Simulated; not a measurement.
# S2Nb2H, r2SCAN with spin-orbit coupling: a self-consistent calculation at fixed positions

Program: an electronic-structure code (development build), plane waves with its own PAW datasets. The cell is a crystal's, with a point defect. It was generated, and needn't be a real material.

## Input

Lengths are in Å, energies in eV and positions fractional. Keys for the starting density, mixing and convergence are left out.

```yaml
crystal:
  lattice:
    - [3.412349, 0.00405, 0.010173]
    - [-1.69295, 2.978266, 3.273721]
    - [1.712384, -2.969306, 3.275771]
  atoms:
    - { symbol: S, position: [0.326195, 0.074313, 0.415791] }
    - { symbol: S, position: [0.323852, 0.588356, 0.900923] }
    - { symbol: Nb, position: [0.000523, 0.004004, 0.01237], spin: 1, spin_axis: [0.36117, -0.62627, 0.6909] }
    - { symbol: Nb, position: [0.999385, 0.519308, 0.491714], spin: 1, spin_axis: [0.36117, -0.62627, 0.6909] }
    - { symbol: H, position: [0.557731, 0.46573, 0.090009] }
kpoints:
  mp_grid: { grid: [6, 4, 4], shift: [0.0, 0.0, 0.0] }
magnetization:
  noncollinear: true
  spin_orbit: true
scf:
  occupations: { method: fermi_dirac }
hamiltonian:
  pseudopotentials: { kind: paw_fr }
  xc: r2scan
basis:
  ecutwfc: 500
```

## Result

- Free energy: -10944.9599 eV per cell, -2188.9920 eV per atom (its zero depends on the PAW datasets)
- Energy extrapolated to zero smearing: -10944.9023 eV per cell
- Valence electrons: 39
- k-points at the start of the run: 96
- Spin: spinor wavefunctions, with every site's spin moment under 0.01 μB

Electrons near each atom are the smooth valence density's integral over a sphere (radii in Å: S 1.32, Nb 1.40, H 0.66). The spheres may overlap, only waves up to 11 Å⁻¹ are summed, and the values aren't ionic charges.

| Atom | Electrons |
|---|---|
| S 1 | 5.72 |
| S 2 | 5.81 |
| Nb 3 | 11.41 |
| Nb 4 | 11.46 |
| H 5 | 0.64 |

Long-wave Fourier components of the smooth valence density, as the integral over the cell of the density times exp(-iG·r), in electrons:

| h k l | d, Å | Re | Im |
|---|---|---|---|
| 0 1 0 | 4.411 | -0.53 | 1.06 |
| 0 0 1 | 4.399 | 0.41 | -1.33 |
| 0 1 1 | 3.275 | 8.29 | -1.49 |
| 1 0 1 | 3.034 | -0.11 | -0.39 |
| 1 -1 0 | 3.019 | 0.28 | -1.09 |
| 0 1 -1 | 2.976 | 10.5 | 3.21 |
| 1 0 0 | 2.963 | 10.4 | -4.28 |
| 1 -1 1 | 2.957 | 10.5 | 4.29 |
| 0 2 0 | 2.205 | 10.4 | -3.22 |
| 1 1 1 | 2.204 | 10.0 | 1.21 |
| 0 0 2 | 2.199 | 9.83 | 1.60 |
| 1 0 2 | 2.199 | 10.2 | -1.69 |
| 1 -2 0 | 2.191 | 9.47 | -0.47 |
| 1 -1 -1 | 2.190 | 10.4 | 2.85 |

This state isn't known to be the ground state.
